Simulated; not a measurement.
# AlTl2Cl6, r2SCAN: a self-consistent calculation at fixed positions

Program: an electronic-structure code (development build), plane waves with its own PAW datasets. The cell is a known structure type with other elements put in, then strained and with its atoms displaced. It was generated, and needn't be a real material.

## Input

Lengths are in Å, energies in eV and positions fractional. Keys for the starting density, mixing and convergence are left out.

```yaml
crystal:
  lattice:
    - [-0.021017, 4.734531, 4.69699]
    - [4.795861, -0.171933, 4.847906]
    - [4.783438, 4.873024, -0.15951]
  atoms:
    - { symbol: Al, position: [0.988809, 0.012935, 0.005333] }
    - { symbol: Tl, position: [0.238603, 0.255081, 0.267162] }
    - { symbol: Tl, position: [0.737028, 0.763357, 0.744408] }
    - { symbol: Cl, position: [0.777427, 0.256, 0.218833] }
    - { symbol: Cl, position: [0.228123, 0.779236, 0.233076] }
    - { symbol: Cl, position: [0.222968, 0.759958, 0.773648] }
    - { symbol: Cl, position: [0.775159, 0.237309, 0.756697] }
    - { symbol: Cl, position: [0.2426, 0.241741, 0.762256] }
    - { symbol: Cl, position: [0.750385, 0.76219, 0.249973] }
kpoints:
  mp_grid: { grid: [4, 3, 3], shift: [0.5, 0.5, 0.0] }
magnetization:
  spin_polarized: false
scf:
  occupations: { method: fermi_dirac }
  lower_state_search: "off"
hamiltonian:
  pseudopotentials: { kind: paw }
  xc: r2scan
basis:
  ecutwfc: 500
```

## Result

- Free energy: -29970.3588 eV per cell, -3330.0399 eV per atom (its zero depends on the PAW datasets)
- Energy extrapolated to zero smearing: -29970.2394 eV per cell
- Valence electrons: 71
- k-points at the start of the run: 18
- Spin: not polarised

Electrons near each atom are the smooth valence density's integral over a sphere (radii in Å: Al 1.40, Tl 1.40, Cl 1.28). The spheres may overlap, only waves up to 11 Å⁻¹ are summed, and the values aren't ionic charges.

| Atom | Electrons |
|---|---|
| Al 1 | 2.57 |
| Tl 2 | 11.07 |
| Tl 3 | 11.06 |
| Cl 4 | 6.26 |
| Cl 5 | 6.22 |
| Cl 6 | 6.21 |
| Cl 7 | 6.23 |
| Cl 8 | 6.20 |
| Cl 9 | 6.19 |

Long-wave Fourier components of the smooth valence density, as its integral over the cell times exp(-iG·r), in electrons:

| h k l | d, Å | Re | Im |
|---|---|---|---|
| 0 1 0 | 5.722 | 4.71 | -0.27 |
| 0 0 1 | 5.703 | 3.55 | 0.06 |
| 1 0 0 | 5.493 | 5.48 | 0.08 |
| 1 1 1 | 5.461 | 4.46 | -0.14 |
| 1 0 1 | 4.882 | -7.00 | -0.90 |
| 1 1 0 | 4.845 | -7.46 | -1.70 |
| 0 1 1 | 4.800 | -7.08 | 1.18 |
| 0 1 -1 | 3.554 | 8.28 | -0.53 |
| 1 -1 0 | 3.435 | 8.35 | 1.76 |
| 1 0 -1 | 3.413 | 8.35 | 1.17 |
| 1 1 2 | 3.411 | 8.06 | -1.44 |
| 1 2 1 | 3.406 | 7.96 | -0.98 |
| 2 1 1 | 3.334 | 7.96 | 1.04 |
| 1 -1 1 | 2.995 | -2.83 | -0.26 |

This state isn't known to be the ground state.
